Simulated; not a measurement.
# H8Ru2Mg4, r2SCAN: a self-consistent calculation at fixed positions

Program: an electronic-structure code (development build), plane waves with its own PAW datasets. The cell is strained, with displaced atoms. It was generated, and needn't be a real material.

## Input

Lengths are in Å, energies in eV and positions fractional. Keys for the starting density, mixing and convergence are left out.

```yaml
crystal:
  lattice:
    - [3.503374, 4.251653, -0.028152]
    - [3.467269, -4.221582, -0.025323]
    - [0.036822, 0.001622, -4.840606]
  atoms:
    - { symbol: H, position: [0.285361, 0.727861, 0.517631] }
    - { symbol: H, position: [0.731435, 0.291675, 0.013086] }
    - { symbol: H, position: [0.723409, 0.276585, 0.468289] }
    - { symbol: H, position: [0.274771, 0.712534, 0.980979] }
    - { symbol: Ru, position: [0.124987, 0.862255, 0.74036] }
    - { symbol: Ru, position: [0.85888, 0.131204, 0.260063] }
    - { symbol: H, position: [0.87104, 0.66096, 0.744975] }
    - { symbol: H, position: [0.111038, 0.329643, 0.249014] }
    - { symbol: H, position: [0.664037, 0.889648, 0.265557] }
    - { symbol: H, position: [0.340492, 0.110926, 0.751559] }
    - { symbol: Mg, position: [0.656627, 0.921819, 0.754597] }
    - { symbol: Mg, position: [0.357547, 0.058781, 0.239355] }
    - { symbol: Mg, position: [0.936001, 0.650261, 0.266371] }
    - { symbol: Mg, position: [0.077891, 0.350776, 0.750555] }
kpoints:
  mp_grid: { grid: [4, 4, 4], shift: [0.0, 0.5, 0.0] }
magnetization:
  spin_polarized: false
scf:
  occupations: { method: fermi_dirac }
  lower_state_search: "off"
hamiltonian:
  pseudopotentials: { kind: paw }
  xc: r2scan
basis:
  ecutwfc: 500
```

## Result

- Free energy: -19619.5389 eV per cell, -1401.3956 eV per atom (its zero depends on the PAW datasets)
- Energy extrapolated to zero smearing: -19619.5388 eV per cell
- Valence electrons: 80
- k-points at the start of the run: 32
- Spin: not polarised

Electrons near each atom are the smooth valence density's integral over a sphere (radii in Å: H 0.66, Ru 1.40, Mg 1.40). The spheres may overlap, only waves up to 11 Å⁻¹ are summed, and the values aren't ionic charges.

| Atom | Electrons |
|---|---|
| H 1 | 0.71 |
| H 2 | 0.68 |
| H 3 | 0.76 |
| H 4 | 0.68 |
| Ru 5 | 15.74 |
| Ru 6 | 15.88 |
| H 7 | 0.76 |
| H 8 | 0.76 |
| H 9 | 0.80 |
| H 10 | 0.74 |
| Mg 11 | 9.04 |
| Mg 12 | 9.02 |
| Mg 13 | 9.05 |
| Mg 14 | 9.01 |

Long-wave Fourier components of the smooth valence density, as the integral over the cell of the density times exp(-iG·r), in electrons:

| h k l | d, Å | Re | Im |
|---|---|---|---|
| 1 0 0 | 5.405 | 23.7 | 0.83 |
| 0 1 0 | 5.360 | 23.6 | 1.33 |
| 0 0 1 | 4.840 | -1.77 | 0.00 |
| 1 -1 0 | 4.237 | -11.5 | 0.41 |
| 1 0 1 | 3.628 | 9.60 | 0.41 |
| 0 1 1 | 3.613 | -11.6 | -1.64 |
| 1 0 -1 | 3.584 | -13.4 | -1.76 |
| 0 1 -1 | 3.572 | 11.4 | -0.01 |
| 1 1 0 | 3.485 | -4.37 | 1.80 |
| 1 -1 1 | 3.189 | -5.25 | 3.17 |
| 1 -1 -1 | 3.187 | 5.58 | -2.35 |
| 1 1 1 | 2.849 | -1.36 | -1.17 |
| 1 1 -1 | 2.808 | -0.72 | -0.07 |
| 2 0 0 | 2.703 | -0.30 | -0.46 |

This state isn't known to be the ground state.
